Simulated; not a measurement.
# K3Al3S6O24, r2SCAN: a self-consistent calculation at fixed positions

Program: an electronic-structure code (development build), plane waves with its own PAW datasets. The cell is a slab in vacuum. It was generated, and needn't be a real material.

## Input

Lengths are in Å, energies in eV and positions fractional. Keys for the starting density, mixing and convergence are left out.

```yaml
crystal:
  lattice:
    - [8.112203, 0.0, 0.0]
    - [0.027489, 4.730866, 0.0]
    - [0.0, 0.0, 24.77683]
  atoms:
    - { symbol: K, position: [0.006455, 0.23742, 0.080352] }
    - { symbol: K, position: [0.020838, 0.73677, 0.248019] }
    - { symbol: K, position: [0.023664, 0.21015, 0.414415] }
    - { symbol: Al, position: [0.510931, 0.25116, 0.08005] }
    - { symbol: Al, position: [0.52151, 0.751893, 0.24671] }
    - { symbol: Al, position: [0.53672, 0.229872, 0.415094] }
    - { symbol: S, position: [0.220524, 0.731842, 0.02577] }
    - { symbol: S, position: [0.242499, 0.235519, 0.192412] }
    - { symbol: S, position: [0.255522, 0.724419, 0.353211] }
    - { symbol: S, position: [0.797185, 0.756616, 0.13832] }
    - { symbol: S, position: [0.799543, 0.236454, 0.305374] }
    - { symbol: S, position: [0.808208, 0.702158, 0.470334] }
    - { symbol: O, position: [0.015367, 0.746015, 0.031244] }
    - { symbol: O, position: [0.03576, 0.242818, 0.193213] }
    - { symbol: O, position: [0.041255, 0.735782, 0.361419] }
    - { symbol: O, position: [0.995927, 0.745102, 0.139497] }
    - { symbol: O, position: [0.99919, 0.225056, 0.302559] }
    - { symbol: O, position: [0.027037, 0.707685, 0.469846] }
    - { symbol: O, position: [0.333013, 0.381506, 0.137872] }
    - { symbol: O, position: [0.337135, 0.8989, 0.307073] }
    - { symbol: O, position: [0.352426, 0.381587, 0.473512] }
    - { symbol: O, position: [0.328866, 0.91586, 0.079644] }
    - { symbol: O, position: [0.340567, 0.412403, 0.249999] }
    - { symbol: O, position: [0.346979, 0.906567, 0.408686] }
    - { symbol: O, position: [0.314277, 0.417334, 0.029754] }
    - { symbol: O, position: [0.328789, 0.936209, 0.195792] }
    - { symbol: O, position: [0.346103, 0.426511, 0.359701] }
    - { symbol: O, position: [0.699472, 0.400715, 0.136701] }
    - { symbol: O, position: [0.707365, 0.923277, 0.299654] }
    - { symbol: O, position: [0.724667, 0.417332, 0.46742] }
    - { symbol: O, position: [0.680914, 0.401579, 0.024482] }
    - { symbol: O, position: [0.691658, 0.884986, 0.19029] }
    - { symbol: O, position: [0.710888, 0.37628, 0.357698] }
    - { symbol: O, position: [0.687542, 0.92254, 0.085788] }
    - { symbol: O, position: [0.706177, 0.399409, 0.25144] }
    - { symbol: O, position: [0.722295, 0.877244, 0.417033] }
kpoints:
  mp_grid: { grid: [3, 4, 1], shift: [0.0, 0.5, 0.0] }
magnetization:
  spin_polarized: false
scf:
  occupations: { method: cold, width: 0.0654 }
  lower_state_search: "off"
hamiltonian:
  pseudopotentials: { kind: paw }
  xc: r2scan
basis:
  ecutwfc: 500
```

## Result

- Free energy: -25299.7672 eV per cell, -702.7713 eV per atom (its zero depends on the PAW datasets)
- Energy extrapolated to zero smearing: -25299.7590 eV per cell
- Valence electrons: 216
- k-points at the start of the run: 6
- Spin: not polarised

Electrons near each atom are the smooth valence density's integral over a sphere (radii in Å: K 1.40, Al 1.40, S 1.32, O 0.95). The spheres may overlap, only waves up to 11 Å⁻¹ are summed, and the values aren't ionic charges.

| Atom | Electrons |
|---|---|
| K 1 | 7.88 |
| K 2 | 7.89 |
| K 3 | 7.88 |
| Al 4 | 1.91 |
| Al 5 | 1.71 |
| Al 6 | 1.67 |
| S 7 | 6.18 |
| S 8 | 6.96 |
| S 9 | 7.25 |
| S 10 | 6.67 |
| S 11 | 7.25 |
| S 12 | 6.75 |
| O 13 | 5.59 |
| O 14 | 5.60 |
| O 15 | 5.54 |
| O 16 | 5.65 |
| O 17 | 5.67 |
| O 18 | 5.47 |
| O 19 | 5.68 |
| O 20 | 5.80 |
| O 21 | 5.25 |
| O 22 | 5.55 |
| O 23 | 5.55 |
| O 24 | 5.57 |
| O 25 | 5.66 |
| O 26 | 5.79 |
| O 27 | 5.75 |
| O 28 | 5.51 |
| O 29 | 5.71 |
| O 30 | 5.86 |
| O 31 | 5.30 |
| O 32 | 5.72 |
| O 33 | 5.75 |
| O 34 | 5.58 |
| O 35 | 5.64 |
| O 36 | 5.64 |

Long-wave Fourier components of the smooth valence density, as its integral over the cell times exp(-iG·r), in electrons:

| h k l | d, Å | Re | Im |
|---|---|---|---|
| 0 0 1 | 24.777 | 1.46 | -138 |
| 0 0 2 | 12.388 | -1.09 | -0.02 |
| 0 0 3 | 8.259 | 2.11 | -44.1 |
| 1 0 0 | 8.112 | 15.9 | -1.33 |
| 1 0 1 | 7.709 | -1.82 | -16.4 |
| 1 0 -1 | 7.709 | -0.35 | 2.68 |
| 1 0 2 | 6.787 | 1.30 | 0.17 |
| 1 0 -2 | 6.787 | 1.36 | 0.08 |
| 0 0 4 | 6.194 | -0.41 | -1.72 |
| 1 0 3 | 5.787 | -0.95 | -12.7 |
| 1 0 -3 | 5.787 | -2.05 | -4.83 |
| 0 0 5 | 4.955 | 0.04 | -24.1 |
| 1 0 4 | 4.923 | -0.40 | 0.45 |
| 1 0 -4 | 4.923 | 3.03 | -1.52 |

This state isn't known to be the ground state.
